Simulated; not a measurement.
# BaCu2S2, a composed functional: a self-consistent calculation at fixed positions

Program: an electronic-structure code (development build), plane waves with its own PAW datasets. The cell is a known structure type with other elements put in, then strained and with its atoms displaced. It was generated, and needn't be a real material.

## Input

Lengths are in Å, energies in eV and positions fractional. Keys for the starting density, mixing and convergence are left out.

```yaml
crystal:
  lattice:
    - [4.254815, 0.085075, -0.076055]
    - [-2.05373, 3.604239, 0.057612]
    - [-0.124748, 0.037091, 6.91599]
  atoms:
    - { symbol: Ba, position: [0.998178, 0.989859, 0.994677] }
    - { symbol: Cu, position: [0.351531, 0.707131, 0.615887], spin: 1.0 }
    - { symbol: Cu, position: [0.663996, 0.343385, 0.357758], spin: 1.0 }
    - { symbol: S, position: [0.338517, 0.633374, 0.244553] }
    - { symbol: S, position: [0.712842, 0.357851, 0.709242] }
kpoints:
  mp_grid: { grid: [3, 3, 2], shift: [0, 0, 0] }
magnetization:
  spin_polarized: true
scf:
  occupations: { method: fermi_dirac }
hamiltonian:
  pseudopotentials: { kind: paw }
  xc: { preset: r2scan0, exx: 0.083 }
basis:
  ecutwfc: 500
```

## Result

The hybrid ran on the mesh above. Its free energy and density were then corrected to a 5×5×3 mesh, by adding the change that an r2SCAN run showed between the two meshes.

- Free energy: -21041.9444 eV per cell, -4208.3889 eV per atom (its zero depends on the PAW datasets)
- Valence electrons: 60
- k-points at the start of the run: 10
- Spin: collinear, with every site's spin moment under 0.01 μB

Electrons near each atom are the smooth valence density's integral over a sphere (radii in Å: Ba 1.40, Cu 1.40, S 1.32). The spheres may overlap, only waves up to 11 Å⁻¹ are summed, and the values aren't ionic charges.

| Atom | Electrons |
|---|---|
| Ba 1 | 7.42 |
| Cu 2 | 18.31 |
| Cu 3 | 18.39 |
| S 4 | 5.42 |
| S 5 | 5.41 |

Long-wave Fourier components of the smooth valence density, as its integral over the cell times exp(-iG·r), in electrons:

| h k l | d, Å | Re | Im |
|---|---|---|---|
| 0 0 1 | 6.912 | -17.9 | -1.94 |
| 1 0 0 | 3.738 | -15.5 | 1.35 |
| 0 1 0 | 3.644 | -12.8 | 2.25 |
| 1 -1 0 | 3.608 | -14.9 | -1.44 |
| 0 0 2 | 3.456 | -3.47 | -1.84 |
| 1 0 -1 | 3.324 | 3.15 | -1.03 |
| 1 0 1 | 3.253 | 28.3 | 1.29 |
| 1 -1 -1 | 3.248 | 28.7 | 2.17 |
| 0 1 1 | 3.240 | -2.50 | 2.11 |
| 0 1 -1 | 3.208 | 27.4 | -6.21 |
| 1 -1 1 | 3.152 | 1.60 | -1.76 |
| 1 0 -2 | 2.571 | 25.9 | -5.42 |
| 1 -1 -2 | 2.543 | -17.7 | -0.16 |
| 0 1 2 | 2.523 | 29.0 | 1.02 |

This state isn't known to be the ground state.
